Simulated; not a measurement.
# Cl3Fe, r2SCANh: a self-consistent calculation at fixed positions

Program: an electronic-structure code (development build), plane waves with its own PAW datasets. The cell is a known structure type with other elements put in, at an estimated volume. It was generated, and needn't be a real material.

## Input

Lengths are in Å, energies in eV and positions fractional. Keys for the starting density, mixing and convergence are left out.

```yaml
crystal:
  lattice:
    - [3.409591, 0.0, 0.0]
    - [-1.704796, 2.952794, 0.0]
    - [0.0, 0.0, 8.349819]
  atoms:
    - { symbol: Cl, position: [0.0, 0.0, 0.0], spin: 0.0 }
    - { symbol: Cl, position: [0.33333, 0.66667, 0.33333], spin: 0.0 }
    - { symbol: Cl, position: [0.66667, 0.33333, 0.66667], spin: 0.0 }
    - { symbol: Fe, position: [0.0, 0.0, 0.5], spin: 4.0 }
kpoints:
  mp_grid: { grid: [6, 6, 2], shift: [0, 0, 0] }
magnetization:
  spin_polarized: true
scf:
  occupations: { method: fermi_dirac, width: 0.024 }
hamiltonian:
  pseudopotentials: { kind: paw }
  xc: r2scanh
basis:
  ecutwfc: 500
```

## Result

- Free energy: -7738.0433 eV per cell, -1934.5108 eV per atom (its zero depends on the PAW datasets)
- Energy extrapolated to zero smearing: -7738.0429 eV per cell
- Valence electrons: 37
- k-points at the start of the run: 14
- Spin: collinear
- Total spin moment of the cell: about 5.0 μB

Electrons near each atom are the smooth valence density's integral over a sphere (radii in Å: Cl 1.28, Fe 1.40). The spheres may overlap, only waves up to 11 Å⁻¹ are summed, and the values aren't ionic charges. The spin moments are the program's own, from other spheres that don't overlap.

| Atom | Electrons | Spin moment, μB |
|---|---|---|
| Cl 1 | 5.92 | 0.79 |
| Cl 2 | 6.32 | 0.16 |
| Cl 3 | 6.32 | 0.16 |
| Fe 4 | 15.23 | 3.71 |

Long-wave Fourier components of the smooth valence density, as its integral over the cell times exp(-iG·r), in electrons:

| h k l | d, Å | Re | Im |
|---|---|---|---|
| 0 0 1 | 8.350 | -15.0 | 0.00 |
| 0 0 2 | 4.175 | 13.0 | 0.00 |
| 1 0 0 | 2.953 | 11.1 | 0.00 |
| 0 1 0 | 2.953 | 11.1 | 0.00 |
| 1 -1 0 | 2.953 | 11.1 | 0.00 |
| 1 0 1 | 2.784 | -10.8 | 0.00 |
| 1 0 -1 | 2.784 | -1.52 | 0.00 |
| 1 -1 1 | 2.784 | -1.42 | 0.00 |
| 1 -1 -1 | 2.784 | -10.8 | 0.00 |
| 0 1 1 | 2.784 | -1.42 | 0.00 |
| 0 1 -1 | 2.784 | -10.8 | 0.00 |
| 0 0 3 | 2.783 | -1.69 | 0.00 |
| 0 1 2 | 2.411 | 9.59 | 0.00 |
| 0 1 -2 | 2.411 | 16.9 | 0.00 |

This state isn't known to be the ground state.
